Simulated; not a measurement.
# Pd3Tl3Y2I, PBE: a self-consistent calculation at fixed positions

Program: an electronic-structure code (development build), plane waves with its own PAW datasets. The cell is a crystal's, with a point defect. It was generated, and needn't be a real material.

## Input

Lengths are in Å, energies in eV and positions fractional. Keys for the starting density, mixing and convergence are left out.

```yaml
crystal:
  lattice:
    - [3.880164, 6.771705, 0.016309]
    - [-4.438279, 7.093932, 0.061088]
    - [-0.021679, 0.021633, 3.844639]
  atoms:
    - { symbol: Pd, position: [0.019076, 0.017442, 0.505415] }
    - { symbol: Tl, position: [0.243285, 0.768922, 0.987235] }
    - { symbol: Tl, position: [0.734798, 0.99451, 0.102039] }
    - { symbol: Tl, position: [0.002125, 0.235913, 0.025567] }
    - { symbol: Pd, position: [0.315234, 0.368691, 0.970265] }
    - { symbol: Pd, position: [0.68883, 0.635656, 0.974238] }
    - { symbol: "Y", position: [0.593339, 0.454022, 0.507501] }
    - { symbol: I, position: [0.416458, 0.971832, 0.50966] }
    - { symbol: "Y", position: [0.950719, 0.58656, 0.52933] }
kpoints:
  mp_grid: { grid: [3, 3, 5], shift: [0.0, 0.5, 0.5] }
magnetization:
  spin_polarized: false
scf:
  occupations: { method: fermi_dirac }
  lower_state_search: "off"
hamiltonian:
  pseudopotentials: { kind: paw }
  xc: pbe
basis:
  ecutwfc: 420
```

## Result

- Free energy: -70463.0740 eV per cell, -7829.2304 eV per atom (its zero depends on the PAW datasets)
- Energy extrapolated to zero smearing: -70462.9927 eV per cell
- Valence electrons: 132
- k-points at the start of the run: 23
- Spin: not polarised

Electrons near each atom are the smooth valence density's integral over a sphere (radii in Å: Pd 1.40, Tl 1.40, Y 1.40, I 1.40). The spheres may overlap, only waves up to 11 Å⁻¹ are summed, and the values aren't ionic charges.

| Atom | Electrons |
|---|---|
| Pd 1 | 17.40 |
| Tl 2 | 11.35 |
| Tl 3 | 11.28 |
| Tl 4 | 11.43 |
| Pd 5 | 17.09 |
| Pd 6 | 17.46 |
| Y 7 | 8.83 |
| I 8 | 15.06 |
| Y 9 | 8.89 |

Long-wave Fourier components of the smooth valence density, as its integral over the cell times exp(-iG·r), in electrons:

| h k l | d, Å | Re | Im |
|---|---|---|---|
| 0 1 0 | 7.377 | 6.19 | 3.67 |
| 1 1 0 | 6.917 | 0.91 | -14.6 |
| 1 0 0 | 6.881 | 2.36 | -1.72 |
| 1 2 0 | 4.173 | 21.9 | -3.94 |
| 1 -1 0 | 4.149 | 20.5 | 1.53 |
| 2 1 0 | 3.902 | 25.5 | -9.05 |
| 0 0 1 | 3.844 | 12.3 | 1.66 |
| 0 2 0 | 3.689 | 21.9 | 0.13 |
| 2 2 0 | 3.458 | -0.25 | -4.23 |
| 2 0 0 | 3.441 | -0.54 | 2.87 |
| 0 1 1 | 3.430 | -24.2 | -9.20 |
| 0 1 -1 | 3.389 | -20.0 | 6.47 |
| 1 1 1 | 3.375 | -3.66 | 6.97 |
| 1 0 -1 | 3.361 | -11.3 | 2.44 |

This state isn't known to be the ground state.
